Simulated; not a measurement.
# Yb2Au8, PBE: a self-consistent calculation at fixed positions

Program: an electronic-structure code (development build), plane waves with its own PAW datasets. The cell matches entry 1510541 of the Crystallography Open Database, at 1.040 times its volume per atom.

## Input

Lengths are in Å, energies in eV and positions fractional. Keys for the starting density, mixing and convergence are left out.

```yaml
crystal:
  lattice:
    - [0.0, 6.71409093, 0.0]
    - [3.35704547, -3.35704547, 2.09080925]
    - [-6.71409093, 0.0, 4.18161849]
  atoms:
    - { symbol: Yb, position: [0.0, 0.0, 0.0], spin: 1.0 }
    - { symbol: Yb, position: [0.5, 0.0, 0.5], spin: -1.0 }
    - { symbol: Au, position: [0.0, 0.2, 0.4], spin: 0.0 }
    - { symbol: Au, position: [0.5, 0.2, 0.9], spin: 0.0 }
    - { symbol: Au, position: [0.0, 0.6, 0.2], spin: 0.0 }
    - { symbol: Au, position: [0.5, 0.6, 0.7], spin: 0.0 }
    - { symbol: Au, position: [0.0, 0.8, 0.6], spin: 0.0 }
    - { symbol: Au, position: [0.5, 0.8, 0.1], spin: 0.0 }
    - { symbol: Au, position: [0.0, 0.4, 0.8], spin: 0.0 }
    - { symbol: Au, position: [0.5, 0.4, 0.3], spin: 0.0 }
kpoints:
  mp_grid: { grid: [4, 5, 3], shift: [0.0, 0.5, 0.0] }
magnetization:
  spin_polarized: true
scf:
  occupations: { method: methfessel_paxton, width: 0.2135 }
hamiltonian:
  pseudopotentials: { kind: paw }
  xc: pbe
basis:
  ecutwfc: 420
```

## Result

- Free energy: -132789.4166 eV per cell, -13278.9417 eV per atom (its zero depends on the PAW datasets)
- Energy extrapolated to zero smearing: -132789.4376 eV per cell
- Valence electrons: 200
- k-points at the start of the run: 31
- Spin: collinear
- Total spin moment of the cell: about 0.0 μB

Electrons near each atom are the smooth valence density's integral over a sphere (radii in Å: Yb 1.40, Au 1.40). The spheres may overlap, only waves up to 11 Å⁻¹ are summed, and the values aren't ionic charges. The spin moments are the program's own, from other spheres that don't overlap.

| Atom | Electrons | Spin moment, μB |
|---|---|---|
| Yb 1 | 22.16 | 0.34 |
| Yb 2 | 22.16 | -0.34 |
| Au 3 | 17.85 | 0.00 |
| Au 4 | 17.85 | 0.00 |
| Au 5 | 17.85 | 0.00 |
| Au 6 | 17.85 | 0.00 |
| Au 7 | 17.85 | 0.00 |
| Au 8 | 17.85 | 0.00 |
| Au 9 | 17.85 | 0.00 |
| Au 10 | 17.85 | 0.00 |

Long-wave Fourier components of the smooth valence density, as its integral over the cell times exp(-iG·r), in electrons:

| h k l | d, Å | Re | Im |
|---|---|---|---|
| 1 -1 1 | 4.748 | 9.32 | 0.00 |
| 1 0 -1 | 4.748 | 9.31 | 0.00 |
| 0 1 0 | 3.550 | 9.21 | 0.00 |
| 1 -1 -1 | 3.550 | 9.20 | 0.00 |
| 1 0 1 | 3.550 | 9.21 | 0.00 |
| 0 0 2 | 3.550 | 9.21 | 0.00 |
| 0 1 -2 | 3.357 | 9.19 | 0.00 |
| 2 -1 0 | 3.357 | 9.20 | 0.00 |
| 1 -2 1 | 2.439 | 104 | 0.00 |
| 2 -2 0 | 2.439 | 9.72 | 0.00 |
| 1 1 -1 | 2.439 | 9.71 | 0.00 |
| 2 -1 -2 | 2.439 | 104 | 0.00 |
| 2 0 0 | 2.439 | 104 | 0.00 |
| 1 0 -3 | 2.439 | 9.71 | 0.00 |

This state isn't known to be the ground state.
